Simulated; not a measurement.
# Ca2Cr2Y2H2, a composed functional: a self-consistent calculation at fixed positions

Program: an electronic-structure code (development build), plane waves with its own PAW datasets. The cell is a known structure type with other elements put in, at an estimated volume. It was generated, and needn't be a real material.

## Input

Lengths are in Å, energies in eV and positions fractional. Keys for the starting density, mixing and convergence are left out.

```yaml
crystal:
  lattice:
    - [4.18313103, 0.0, 0.0]
    - [0.0, 4.18313103, 0.0]
    - [0.0, 0.0, 8.11593308]
  atoms:
    - { symbol: Ca, position: [0.25, 0.25, 0.15473] }
    - { symbol: Ca, position: [0.75, 0.75, 0.84527] }
    - { symbol: Cr, position: [0.75, 0.25, 0.5] }
    - { symbol: Cr, position: [0.25, 0.75, 0.5] }
    - { symbol: "Y", position: [0.25, 0.25, 0.65441] }
    - { symbol: "Y", position: [0.75, 0.75, 0.34559] }
    - { symbol: H, position: [0.75, 0.25, 0.0] }
    - { symbol: H, position: [0.25, 0.75, 0.0] }
kpoints:
  mp_grid: { grid: [4, 4, 3], shift: [0.5, 0.5, 0.5] }
magnetization:
  spin_polarized: false
scf:
  occupations: { method: fermi_dirac }
  lower_state_search: "off"
hamiltonian:
  pseudopotentials: { kind: paw }
  xc: { exchange: r2scan, correlation: pbe }
basis:
  ecutwfc: 500
```

## Result

- Free energy: -18151.9467 eV per cell, -2268.9933 eV per atom (its zero depends on the PAW datasets)
- Energy extrapolated to zero smearing: -18151.7739 eV per cell
- Valence electrons: 72
- k-points at the start of the run: 6
- Spin: not polarised

Electrons near each atom are the smooth valence density's integral over a sphere (radii in Å: Ca 1.40, Cr 1.40, Y 1.40, H 0.66). The spheres may overlap, only waves up to 11 Å⁻¹ are summed, and the values aren't ionic charges.

| Atom | Electrons |
|---|---|
| Ca 1 | 8.44 |
| Ca 2 | 8.44 |
| Cr 3 | 13.81 |
| Cr 4 | 13.81 |
| Y 5 | 9.55 |
| Y 6 | 9.55 |
| H 7 | 0.63 |
| H 8 | 0.63 |

Long-wave Fourier components of the smooth valence density, as its integral over the cell times exp(-iG·r), in electrons:

| h k l | d, Å | Re | Im |
|---|---|---|---|
| 0 0 1 | 8.116 | -25.5 | 0.00 |
| 0 0 2 | 4.058 | 13.9 | 0.00 |
| 0 1 1 | 3.718 | -0.11 | 0.00 |
| 0 1 -1 | 3.718 | 0.11 | 0.00 |
| 1 0 1 | 3.718 | -0.11 | 0.00 |
| 1 0 -1 | 3.718 | 0.11 | 0.00 |
| 1 1 0 | 2.958 | -1.11 | 0.00 |
| 1 -1 0 | 2.958 | 1.11 | 0.00 |
| 0 1 2 | 2.913 | -19.7 | 0.00 |
| 0 1 -2 | 2.913 | 19.7 | 0.00 |
| 1 0 2 | 2.913 | -19.7 | 0.00 |
| 1 0 -2 | 2.913 | 19.7 | 0.00 |
| 1 1 1 | 2.779 | -16.8 | 0.00 |
| 1 1 -1 | 2.779 | -16.8 | 0.00 |

This state isn't known to be the ground state.
